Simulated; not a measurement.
# AsAuHf, a composed functional: a self-consistent calculation at fixed positions

Program: an electronic-structure code (development build), plane waves with its own PAW datasets. The cell is a known structure type with other elements put in, then strained and with its atoms displaced. It was generated, and needn't be a real material.

## Input

Lengths are in Å, energies in eV and positions fractional. Keys for the starting density, mixing and convergence are left out.

```yaml
crystal:
  lattice:
    - [1.953898, 3.400021, 0.01018]
    - [-1.959368, 3.403178, 0.014624]
    - [-0.007206, 0.023221, 6.345755]
  atoms:
    - { symbol: As, position: [0.403798, 0.254794, 0.202676] }
    - { symbol: Au, position: [0.322868, 0.370222, 0.598113] }
    - { symbol: Hf, position: [0.978084, 0.10543, 0.016784] }
kpoints:
  mp_grid: { grid: [5, 5, 3], shift: [0.0, 0.0, 0.5] }
magnetization:
  spin_polarized: false
scf:
  occupations: { method: cold, width: 0.0888 }
  lower_state_search: "off"
hamiltonian:
  pseudopotentials: { kind: paw }
  xc: { exchange: { pbe: 0.52, b88: 0.48 }, correlation: lyp }
basis:
  ecutwfc: 420
```

## Result

- Free energy: -33741.7689 eV per cell, -11247.2563 eV per atom (its zero depends on the PAW datasets)
- Energy extrapolated to zero smearing: -33741.7687 eV per cell
- Valence electrons: 60
- k-points at the start of the run: 38
- Spin: not polarised

Electrons near each atom are the smooth valence density's integral over a sphere (radii in Å: As 1.40, Au 1.40, Hf 1.40). The spheres may overlap, only waves up to 11 Å⁻¹ are summed, and the values aren't ionic charges.

| Atom | Electrons |
|---|---|
| As 1 | 14.57 |
| Au 2 | 17.69 |
| Hf 3 | 24.04 |

Long-wave Fourier components of the smooth valence density, as its integral over the cell times exp(-iG·r), in electrons:

| h k l | d, Å | Re | Im |
|---|---|---|---|
| 0 0 1 | 6.346 | 13.3 | -5.60 |
| 1 1 0 | 3.401 | 5.62 | 12.0 |
| 0 1 0 | 3.394 | 5.53 | -31.9 |
| 1 0 0 | 3.390 | 3.73 | -15.2 |
| 0 0 2 | 3.173 | 13.0 | -21.5 |
| 1 1 1 | 3.007 | 17.4 | -13.8 |
| 0 1 1 | 3.000 | 14.2 | -12.6 |
| 1 0 1 | 2.992 | 19.6 | 12.2 |
| 1 1 -1 | 2.989 | 15.8 | -16.2 |
| 1 0 -1 | 2.988 | 17.8 | 6.09 |
| 0 1 -1 | 2.986 | 25.9 | -0.91 |
| 1 1 2 | 2.329 | 25.1 | -7.01 |
| 0 1 2 | 2.324 | -3.43 | -0.43 |
| 1 0 2 | 2.318 | 8.40 | 7.69 |

This state isn't known to be the ground state.
